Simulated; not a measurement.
# Pr2Se6Yb2, PBE: a self-consistent calculation at fixed positions

Program: an electronic-structure code (development build), plane waves with its own PAW datasets. The cell is disordered. It was generated, and needn't be a real material.

## Input

Lengths are in Å, energies in eV and positions fractional. Keys for the starting density, mixing and convergence are left out.

```yaml
crystal:
  lattice:
    - [6.538113, 0.955114, -0.863473]
    - [-0.735246, 6.728151, 0.137659]
    - [0.062166, 0.255445, 5.929502]
  atoms:
    - { symbol: Pr, position: [0.858922, 0.384589, 0.732682] }
    - { symbol: Pr, position: [0.001934, 0.142069, 0.264416] }
    - { symbol: Se, position: [0.398214, 0.360271, 0.221807] }
    - { symbol: Se, position: [0.534616, 0.109525, 0.530454] }
    - { symbol: Se, position: [0.595044, 0.087767, 0.973101] }
    - { symbol: Se, position: [0.409893, 0.434704, 0.80398] }
    - { symbol: Yb, position: [0.747443, 0.635095, 0.207015] }
    - { symbol: Yb, position: [0.305526, 0.733057, 0.423834] }
    - { symbol: Se, position: [0.677934, 0.797148, 0.733642] }
    - { symbol: Se, position: [0.233169, 0.10056, 0.765328] }
kpoints:
  mp_grid: { grid: [3, 3, 3], shift: [0.5, 0.0, 0.0] }
magnetization:
  spin_polarized: false
scf:
  occupations: { method: fermi_dirac }
  lower_state_search: "off"
hamiltonian:
  pseudopotentials: { kind: paw }
  xc: pbe
basis:
  ecutwfc: 420
```

## Result

- Free energy: -74274.7194 eV per cell, -7427.4719 eV per atom (its zero depends on the PAW datasets)
- Energy extrapolated to zero smearing: -74274.1459 eV per cell
- Valence electrons: 170
- k-points at the start of the run: 14
- Spin: not polarised

Electrons near each atom are the smooth valence density's integral over a sphere (radii in Å: Pr 1.40, Se 1.40, Yb 1.40). The spheres may overlap, only waves up to 11 Å⁻¹ are summed, and the values aren't ionic charges.

| Atom | Electrons |
|---|---|
| Pr 1 | 10.47 |
| Pr 2 | 10.43 |
| Se 3 | 15.13 |
| Se 4 | 15.21 |
| Se 5 | 15.16 |
| Se 6 | 15.12 |
| Yb 7 | 22.02 |
| Yb 8 | 22.03 |
| Se 9 | 15.14 |
| Se 10 | 15.10 |

Long-wave Fourier components of the smooth valence density, as its integral over the cell times exp(-iG·r), in electrons:

| h k l | d, Å | Re | Im |
|---|---|---|---|
| 0 1 0 | 6.751 | -0.97 | -6.09 |
| 1 0 0 | 6.615 | -45.6 | 2.87 |
| 0 0 1 | 5.884 | -7.96 | 2.75 |
| 1 1 0 | 4.824 | -15.1 | -0.60 |
| 1 0 -1 | 4.673 | -0.55 | 28.3 |
| 1 -1 0 | 4.632 | 14.0 | -6.07 |
| 0 1 1 | 4.589 | 9.94 | 0.55 |
| 0 1 -1 | 4.297 | -19.9 | -33.3 |
| 1 0 1 | 4.165 | 3.95 | 10.7 |
| 1 -1 -1 | 3.886 | 27.6 | -1.44 |
| 1 1 -1 | 3.800 | -13.4 | 22.2 |
| 1 1 1 | 3.665 | -15.2 | -5.41 |
| 1 -1 1 | 3.435 | 18.3 | -10.1 |
| 0 2 0 | 3.376 | -12.7 | -27.4 |

This state isn't known to be the ground state.
